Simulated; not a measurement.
# Hf2Te2Ge2, PBE: a self-consistent calculation at fixed positions

Program: an electronic-structure code (development build), plane waves with its own PAW datasets. The cell is a slab in vacuum. It was generated, and needn't be a real material.

## Input

Lengths are in Å, energies in eV and positions fractional. Keys for the starting density, mixing and convergence are left out.

```yaml
crystal:
  lattice:
    - [3.841729, 0.0, 0.0]
    - [-0.020424, -3.866136, 0.0]
    - [0.0, 0.0, 17.49151]
  atoms:
    - { symbol: Hf, position: [0.491579, 0.97969, 0.17523] }
    - { symbol: Hf, position: [0.990611, 0.486743, 0.415626] }
    - { symbol: Te, position: [0.522736, 0.009419, 0.367401] }
    - { symbol: Te, position: [0.991096, 0.533478, 0.239271] }
    - { symbol: Ge, position: [0.037917, 0.099652, 0.052853] }
    - { symbol: Ge, position: [0.561969, 0.479945, 0.065471] }
kpoints:
  mp_grid: { grid: [5, 5, 1], shift: [0.0, 0.0, 0.0] }
magnetization:
  spin_polarized: false
scf:
  occupations: { method: fermi_dirac }
  lower_state_search: "off"
hamiltonian:
  pseudopotentials: { kind: paw }
  xc: pbe
basis:
  ecutwfc: 420
```

## Result

- Free energy: -53991.9922 eV per cell, -8998.6654 eV per atom (its zero depends on the PAW datasets)
- Energy extrapolated to zero smearing: -53991.8882 eV per cell
- Valence electrons: 112
- k-points at the start of the run: 13
- Spin: not polarised

Electrons near each atom are the smooth valence density's integral over a sphere (radii in Å: Hf 1.40, Te 1.40, Ge 1.40). The spheres may overlap, only waves up to 11 Å⁻¹ are summed, and the values aren't ionic charges.

| Atom | Electrons |
|---|---|
| Hf 1 | 24.02 |
| Hf 2 | 23.94 |
| Te 3 | 14.31 |
| Te 4 | 14.28 |
| Ge 5 | 12.97 |
| Ge 6 | 13.09 |

Long-wave Fourier components of the smooth valence density, as the integral over the cell of the density times exp(-iG·r), in electrons:

| h k l | d, Å | Re | Im |
|---|---|---|---|
| 0 0 1 | 17.491 | 5.76 | -73.1 |
| 0 0 2 | 8.746 | 0.82 | -3.48 |
| 0 0 3 | 5.830 | -3.09 | -36.3 |
| 0 0 4 | 4.373 | -15.9 | 16.3 |
| 0 1 0 | 3.866 | -1.76 | -5.22 |
| 1 0 0 | 3.842 | 0.46 | 3.95 |
| 0 1 1 | 3.775 | 16.6 | -7.49 |
| 0 1 -1 | 3.775 | 15.3 | -0.69 |
| 1 0 1 | 3.752 | -14.6 | 4.06 |
| 1 0 -1 | 3.752 | -19.1 | -6.39 |
| 0 1 2 | 3.536 | -11.9 | -27.7 |
| 0 1 -2 | 3.536 | -10.9 | 7.40 |
| 1 0 2 | 3.517 | 10.4 | 22.1 |
| 1 0 -2 | 3.517 | 14.1 | -19.8 |

This state isn't known to be the ground state.
